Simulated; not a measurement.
# Sn2As2Na2, r2SCAN: a self-consistent calculation at fixed positions

Program: an electronic-structure code (development build), plane waves with its own PAW datasets. The cell is a slab in vacuum. It was generated, and needn't be a real material.

## Input

Lengths are in Å, energies in eV and positions fractional. Keys for the starting density, mixing and convergence are left out.

```yaml
crystal:
  lattice:
    - [4.016353, 0.0, 0.0]
    - [0.33056, -11.845073, 0.0]
    - [0.0, 0.0, 14.92998]
  atoms:
    - { symbol: Sn, position: [0.08892, 0.364286, 0.037555] }
    - { symbol: Sn, position: [0.068891, 0.861436, 0.034981] }
    - { symbol: As, position: [0.579841, 0.495276, 0.118832] }
    - { symbol: As, position: [0.106649, 0.994579, 0.196952] }
    - { symbol: Na, position: [0.062409, 0.668978, 0.184382] }
    - { symbol: Na, position: [0.571253, 0.158343, 0.122326] }
kpoints:
  mp_grid: { grid: [5, 2, 1], shift: [0.5, 0.0, 0.0] }
magnetization:
  spin_polarized: false
scf:
  occupations: { method: gaussian, width: 0.078 }
  lower_state_search: "off"
hamiltonian:
  pseudopotentials: { kind: paw }
  xc: r2scan
basis:
  ecutwfc: 500
```

## Result

- Free energy: -24781.2671 eV per cell, -4130.2112 eV per atom (its zero depends on the PAW datasets)
- Energy extrapolated to zero smearing: -24781.2625 eV per cell
- Valence electrons: 76
- k-points at the start of the run: 6
- Spin: not polarised

Electrons near each atom are the smooth valence density's integral over a sphere (radii in Å: Sn 1.40, As 1.40, Na 1.40). The spheres may overlap, only waves up to 11 Å⁻¹ are summed, and the values aren't ionic charges.

| Atom | Electrons |
|---|---|
| Sn 1 | 12.05 |
| Sn 2 | 11.97 |
| As 3 | 13.86 |
| As 4 | 13.68 |
| Na 5 | 8.16 |
| Na 6 | 8.18 |

Long-wave Fourier components of the smooth valence density, as the integral over the cell of the density times exp(-iG·r), in electrons:

| h k l | d, Å | Re | Im |
|---|---|---|---|
| 0 0 1 | 14.930 | 52.1 | -44.3 |
| 0 1 0 | 11.845 | 0.32 | 0.46 |
| 0 1 1 | 9.279 | -2.61 | -5.16 |
| 0 1 -1 | 9.279 | -6.22 | 1.04 |
| 0 0 2 | 7.465 | 7.32 | -48.1 |
| 0 1 2 | 6.315 | -10.9 | -1.06 |
| 0 1 -2 | 6.315 | -7.14 | -9.10 |
| 0 2 0 | 5.923 | 15.9 | 11.1 |
| 0 2 1 | 5.505 | 2.12 | 0.37 |
| 0 2 -1 | 5.505 | 11.0 | 29.9 |
| 0 0 3 | 4.977 | -14.1 | -20.5 |
| 0 2 2 | 4.640 | -10.4 | 9.60 |
| 0 2 -2 | 4.640 | -8.23 | 35.2 |
| 0 1 3 | 4.588 | -9.52 | 10.7 |

This state isn't known to be the ground state.
